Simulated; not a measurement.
# Be3Se3, PBE: a self-consistent calculation at fixed positions

Program: an electronic-structure code (development build), plane waves with its own PAW datasets. The cell is a slab in vacuum. It was generated, and needn't be a real material.

## Input

Lengths are in Å, energies in eV and positions fractional. Keys for the starting density, mixing and convergence are left out.

```yaml
crystal:
  lattice:
    - [3.544647, 0.0, 0.0]
    - [1.776083, 3.109846, 0.0]
    - [0.0, 0.0, 23.92761387]
  atoms:
    - { symbol: Be, position: [0.241576, 0.094816, 0.3552381] }
    - { symbol: Be, position: [0.467368, 0.45418, 0.47836536] }
    - { symbol: Be, position: [0.732527, 0.844472, 0.60339604] }
    - { symbol: Se, position: [0.465326, 0.427911, 0.38879003] }
    - { symbol: Se, position: [0.704874, 0.894217, 0.52262816] }
    - { symbol: Se, position: [0.109557, 0.123268, 0.6447619] }
kpoints:
  mp_grid: { grid: [6, 6, 1], shift: [0.0, 0.0, 0.0] }
magnetization:
  spin_polarized: false
scf:
  occupations: { method: fermi_dirac }
hamiltonian:
  pseudopotentials: { kind: paw }
  xc: pbe
efield:
  axis: 3
  dipole_correction: true
basis:
  ecutwfc: 420
```

## Result

- Free energy: -16686.3760 eV per cell, -2781.0627 eV per atom (its zero depends on the PAW datasets)
- Energy extrapolated to zero smearing: -16686.3329 eV per cell
- Valence electrons: 54
- k-points at the start of the run: 20
- Spin: not polarised

Electrons near each atom are the smooth valence density's integral over a sphere (radii in Å: Be 1.31, Se 1.40). The spheres may overlap, only waves up to 11 Å⁻¹ are summed, and the values aren't ionic charges.

| Atom | Electrons |
|---|---|
| Be 1 | 2.10 |
| Be 2 | 2.14 |
| Be 3 | 2.45 |
| Se 4 | 15.36 |
| Se 5 | 15.34 |
| Se 6 | 15.01 |

Long-wave Fourier components of the smooth valence density, as its integral over the cell times exp(-iG·r), in electrons:

| h k l | d, Å | Re | Im |
|---|---|---|---|
| 0 0 1 | 23.928 | -42.3 | 3.99 |
| 0 0 2 | 11.964 | 15.6 | -3.68 |
| 0 0 3 | 7.976 | 8.17 | -0.50 |
| 0 0 4 | 5.982 | -15.2 | 3.31 |
| 0 0 5 | 4.785 | 5.14 | 0.45 |
| 0 0 6 | 3.988 | 11.1 | -10.6 |
| 0 0 7 | 3.418 | -21.3 | 21.1 |
| 0 1 0 | 3.110 | 6.99 | -5.79 |
| 0 1 1 | 3.084 | -4.45 | 15.6 |
| 0 1 -1 | 3.084 | -7.40 | -12.2 |
| 1 1 0 | 3.081 | 0.56 | 2.52 |
| 1 0 0 | 3.078 | -5.99 | 1.16 |
| 1 1 1 | 3.056 | 13.4 | -11.2 |
| 1 1 -1 | 3.056 | -10.1 | 0.93 |

This state isn't known to be the ground state.
